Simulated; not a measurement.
# Si2Ir2Ce, PBE: a self-consistent calculation at fixed positions

Program: an electronic-structure code (development build), plane waves with its own PAW datasets. The cell is a known structure type with other elements put in, then strained and with its atoms displaced. It was generated, and needn't be a real material.

## Input

Lengths are in Å, energies in eV and positions fractional. Keys for the starting density, mixing and convergence are left out.

```yaml
crystal:
  lattice:
    - [0.001941, 4.195301, -0.007199]
    - [4.108401, 0.001941, 0.019055]
    - [2.03255, 2.107167, -4.948818]
  atoms:
    - { symbol: Si, position: [0.408428, 0.340411, 0.255203] }
    - { symbol: Si, position: [0.64121, 0.646027, 0.719119] }
    - { symbol: Ir, position: [0.74108, 0.184632, 0.505351] }
    - { symbol: Ir, position: [0.244768, 0.762737, 0.510507] }
    - { symbol: Ce, position: [0.055238, 0.046357, 0.962086] }
kpoints:
  mp_grid: { grid: [5, 5, 4], shift: [0.0, 0.5, 0.5] }
magnetization:
  spin_polarized: false
scf:
  occupations: { method: fermi_dirac }
  lower_state_search: "off"
hamiltonian:
  pseudopotentials: { kind: paw }
  xc: pbe
basis:
  ecutwfc: 420
```

## Result

- Free energy: -31721.1554 eV per cell, -6344.2311 eV per atom (its zero depends on the PAW datasets)
- Energy extrapolated to zero smearing: -31721.0530 eV per cell
- Valence electrons: 54
- k-points at the start of the run: 50
- Spin: not polarised

Electrons near each atom are the smooth valence density's integral over a sphere (radii in Å: Si 1.40, Ir 1.40, Ce 1.40). The spheres may overlap, only waves up to 11 Å⁻¹ are summed, and the values aren't ionic charges.

| Atom | Electrons |
|---|---|
| Si 1 | 3.99 |
| Si 2 | 4.56 |
| Ir 3 | 16.49 |
| Ir 4 | 16.40 |
| Ce 5 | 9.39 |

Long-wave Fourier components of the smooth valence density, as its integral over the cell times exp(-iG·r), in electrons:

| h k l | d, Å | Re | Im |
|---|---|---|---|
| 0 0 1 | 4.955 | -20.2 | 3.30 |
| 1 0 1 | 3.868 | 5.02 | -0.58 |
| 1 0 0 | 3.858 | 3.06 | -1.81 |
| 0 1 0 | 3.808 | 9.90 | -0.98 |
| 0 1 1 | 3.783 | -2.60 | -1.43 |
| 1 1 1 | 2.937 | -12.5 | -4.84 |
| 1 -1 0 | 2.934 | -12.6 | 1.66 |
| 1 0 2 | 2.600 | 3.81 | 0.50 |
| 1 0 -1 | 2.591 | 3.72 | -2.14 |
| 0 1 -1 | 2.586 | 0.28 | -2.61 |
| 0 1 2 | 2.563 | 8.71 | 1.06 |
| 1 -1 1 | 2.534 | 18.5 | -2.08 |
| 1 1 0 | 2.531 | 17.9 | 1.48 |
| 1 1 2 | 2.522 | 18.5 | 1.26 |

This state isn't known to be the ground state.
